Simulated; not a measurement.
# SnGeMn4, PBE: a self-consistent calculation at fixed positions

Program: an electronic-structure code (development build), plane waves with its own PAW datasets. The cell is a crystal's, with a point defect. It was generated, and needn't be a real material.

## Input

Lengths are in Å, energies in eV and positions fractional. Keys for the starting density, mixing and convergence are left out.

```yaml
crystal:
  lattice:
    - [4.517522, 0.064577, -0.039989]
    - [-2.202835, 3.759464, -0.024639]
    - [-0.050204, -0.064704, 5.286304]
  atoms:
    - { symbol: Sn, position: [0.326164, 0.659062, 0.247813] }
    - { symbol: Ge, position: [0.683968, 0.347944, 0.719813] }
    - { symbol: Mn, position: [0.322094, 0.67147, 0.767353] }
    - { symbol: Mn, position: [0.656803, 0.325792, 0.23099] }
    - { symbol: Mn, position: [0.995682, 0.037345, 0.00248] }
    - { symbol: Mn, position: [0.998584, 0.027967, 0.499602] }
kpoints:
  mp_grid: { grid: [5, 5, 4], shift: [0.0, 0.5, 0.5] }
magnetization:
  spin_polarized: false
scf:
  occupations: { method: fermi_dirac }
  lower_state_search: "off"
hamiltonian:
  pseudopotentials: { kind: paw }
  xc: pbe
basis:
  ecutwfc: 420
```

## Result

- Free energy: -25911.2855 eV per cell, -4318.5476 eV per atom (its zero depends on the PAW datasets)
- Energy extrapolated to zero smearing: -25911.0104 eV per cell
- Valence electrons: 88
- k-points at the start of the run: 50
- Spin: not polarised

Electrons near each atom are the smooth valence density's integral over a sphere (radii in Å: Sn 1.40, Ge 1.40, Mn 1.40). The spheres may overlap, only waves up to 11 Å⁻¹ are summed, and the values aren't ionic charges.

| Atom | Electrons |
|---|---|
| Sn 1 | 12.61 |
| Ge 2 | 13.03 |
| Mn 3 | 14.57 |
| Mn 4 | 14.61 |
| Mn 5 | 14.40 |
| Mn 6 | 14.37 |

Long-wave Fourier components of the smooth valence density, as its integral over the cell times exp(-iG·r), in electrons:

| h k l | d, Å | Re | Im |
|---|---|---|---|
| 0 0 1 | 5.285 | 0.86 | 0.26 |
| 1 0 0 | 3.929 | 3.04 | 0.91 |
| 1 -1 0 | 3.831 | -0.13 | 3.66 |
| 0 1 0 | 3.790 | 0.54 | -5.63 |
| 1 0 -1 | 3.196 | -2.58 | -2.70 |
| 0 1 -1 | 3.115 | 3.57 | 2.33 |
| 1 0 1 | 3.112 | 1.52 | -0.61 |
| 1 -1 -1 | 3.107 | 1.61 | 4.37 |
| 1 -1 1 | 3.097 | -2.79 | 0.32 |
| 0 1 1 | 3.046 | -4.04 | -0.54 |
| 0 0 2 | 2.642 | -15.1 | -3.95 |
| 2 -1 0 | 2.258 | 46.9 | 5.35 |
| 1 1 0 | 2.232 | 46.5 | -2.86 |
| 1 0 -2 | 2.221 | 24.4 | -1.91 |

This state isn't known to be the ground state.
